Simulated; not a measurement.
# LaO3Mn, r2SCAN: a self-consistent calculation at fixed positions

Program: an electronic-structure code (development build), plane waves with its own PAW datasets. The cell is strained, with displaced atoms. It was generated, and needn't be a real material.

## Input

Lengths are in Å, energies in eV and positions fractional. Keys for the starting density, mixing and convergence are left out.

```yaml
crystal:
  lattice:
    - [3.85647, -0.018454, -0.017632]
    - [-0.018454, 3.824854, -0.010391]
    - [-0.017632, -0.010391, 3.896561]
  atoms:
    - { symbol: La, position: [0.030101, 0.040551, 0.994316] }
    - { symbol: O, position: [0.474412, 0.486443, 0.992262] }
    - { symbol: O, position: [0.008438, 0.519349, 0.538924] }
    - { symbol: O, position: [0.503363, 0.050336, 0.466953] }
    - { symbol: Mn, position: [0.477044, 0.495318, 0.501267] }
kpoints:
  mp_grid: { grid: [5, 5, 5], shift: [0.0, 0.0, 0.0] }
magnetization:
  spin_polarized: true
scf:
  occupations: { method: tetrahedron }
hamiltonian:
  pseudopotentials: { kind: paw }
  xc: r2scan
basis:
  ecutwfc: 500
```

## Result

- Free energy: -11880.5708 eV per cell, -2376.1142 eV per atom (its zero depends on the PAW datasets)
- Valence electrons: 44
- k-points at the start of the run: 63
- Spin: collinear
- Total spin moment of the cell: about 4.0 μB

Electrons near each atom are the smooth valence density's integral over a sphere (radii in Å: La 1.40, O 0.95, Mn 1.40). The spheres may overlap, only waves up to 11 Å⁻¹ are summed, and the values aren't ionic charges. The spin moments are the program's own, from other spheres that don't overlap.

| Atom | Electrons | Spin moment, μB |
|---|---|---|
| La 1 | 8.14 | 0.01 |
| O 2 | 5.80 | 0.06 |
| O 3 | 5.80 | 0.06 |
| O 4 | 5.85 | 0.06 |
| Mn 5 | 16.04 | 3.00 |

Long-wave Fourier components of the smooth valence density, as the integral over the cell of the density times exp(-iG·r), in electrons:

| h k l | d, Å | Re | Im |
|---|---|---|---|
| 0 0 1 | 3.896 | -10.9 | 0.74 |
| 1 0 0 | 3.856 | -11.0 | -3.75 |
| 0 1 0 | 3.825 | -11.5 | -3.18 |
| 1 0 -1 | 2.753 | 8.66 | -1.57 |
| 0 1 -1 | 2.737 | 9.21 | 1.91 |
| 1 -1 0 | 2.729 | 8.90 | 0.12 |
| 1 0 1 | 2.728 | 8.85 | 1.97 |
| 0 1 1 | 2.722 | 8.45 | -2.16 |
| 1 1 0 | 2.703 | 8.40 | 3.43 |
| 1 -1 -1 | 2.238 | 4.22 | 0.54 |
| 1 -1 1 | 2.232 | 3.83 | 0.84 |
| 1 1 -1 | 2.231 | 3.62 | -3.35 |
| 1 1 1 | 2.210 | 3.66 | -3.02 |
| 0 0 2 | 1.948 | 16.8 | 0.07 |

This state isn't known to be the ground state.
